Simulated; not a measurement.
# AgBiLi2N, PBEsol: a self-consistent calculation at fixed positions

Program: an electronic-structure code (development build), plane waves with its own PAW datasets. The cell is a crystal's, with a point defect. It was generated, and needn't be a real material.

## Input

Lengths are in Å, energies in eV and positions fractional. Keys for the starting density, mixing and convergence are left out.

```yaml
crystal:
  lattice:
    - [0.02843, 3.573773, 3.533955]
    - [3.498984, 0.024076, 3.538309]
    - [3.450341, 3.529483, 0.07272]
  atoms:
    - { symbol: Ag, position: [0.741115, 0.773723, 0.685254] }
    - { symbol: Bi, position: [0.00272, 0.044557, 0.005457] }
    - { symbol: Li, position: [0.508862, 0.500749, 0.501901] }
    - { symbol: Li, position: [0.25667, 0.256136, 0.243614] }
    - { symbol: "N", position: [0.594908, 0.931878, 0.163924] }
kpoints:
  mp_grid: { grid: [5, 5, 5], shift: [0.0, 0.0, 0.0] }
magnetization:
  spin_polarized: true
scf:
  occupations: { method: tetrahedron }
hamiltonian:
  pseudopotentials: { kind: paw }
  xc: pbesol
basis:
  ecutwfc: 420
```

## Result

- Free energy: -20547.4453 eV per cell, -4109.4891 eV per atom (its zero depends on the PAW datasets)
- Valence electrons: 45
- k-points at the start of the run: 63
- Spin: collinear, with every site's spin moment under 0.01 μB

Electrons near each atom are the smooth valence density's integral over a sphere (radii in Å: Ag 1.40, Bi 1.40, Li 1.40, N 1.02). The spheres may overlap, only waves up to 11 Å⁻¹ are summed, and the values aren't ionic charges.

| Atom | Electrons |
|---|---|
| Ag 1 | 18.05 |
| Bi 2 | 13.04 |
| Li 3 | 2.73 |
| Li 4 | 3.55 |
| N 5 | 4.77 |

Long-wave Fourier components of the smooth valence density, as its integral over the cell times exp(-iG·r), in electrons:

| h k l | d, Å | Re | Im |
|---|---|---|---|
| 1 1 1 | 4.089 | 10.8 | -11.5 |
| 0 1 0 | 4.053 | 13.7 | 11.6 |
| 1 0 0 | 4.044 | 3.69 | 15.0 |
| 0 0 1 | 3.977 | 4.27 | 7.61 |
| 1 0 1 | 3.539 | -3.18 | -2.95 |
| 1 1 0 | 3.499 | -8.99 | -0.87 |
| 0 1 1 | 3.460 | -1.65 | -8.64 |
| 2 1 1 | 2.513 | 18.8 | -1.64 |
| 1 2 1 | 2.488 | 17.0 | -0.12 |
| 1 -1 0 | 2.482 | 18.3 | 5.96 |
| 1 1 2 | 2.466 | 18.9 | 7.02 |
| 0 1 -1 | 2.464 | 18.6 | -4.53 |
| 1 0 -1 | 2.433 | 16.7 | -5.02 |
| 2 1 2 | 2.140 | -5.66 | 2.54 |

This state isn't known to be the ground state.
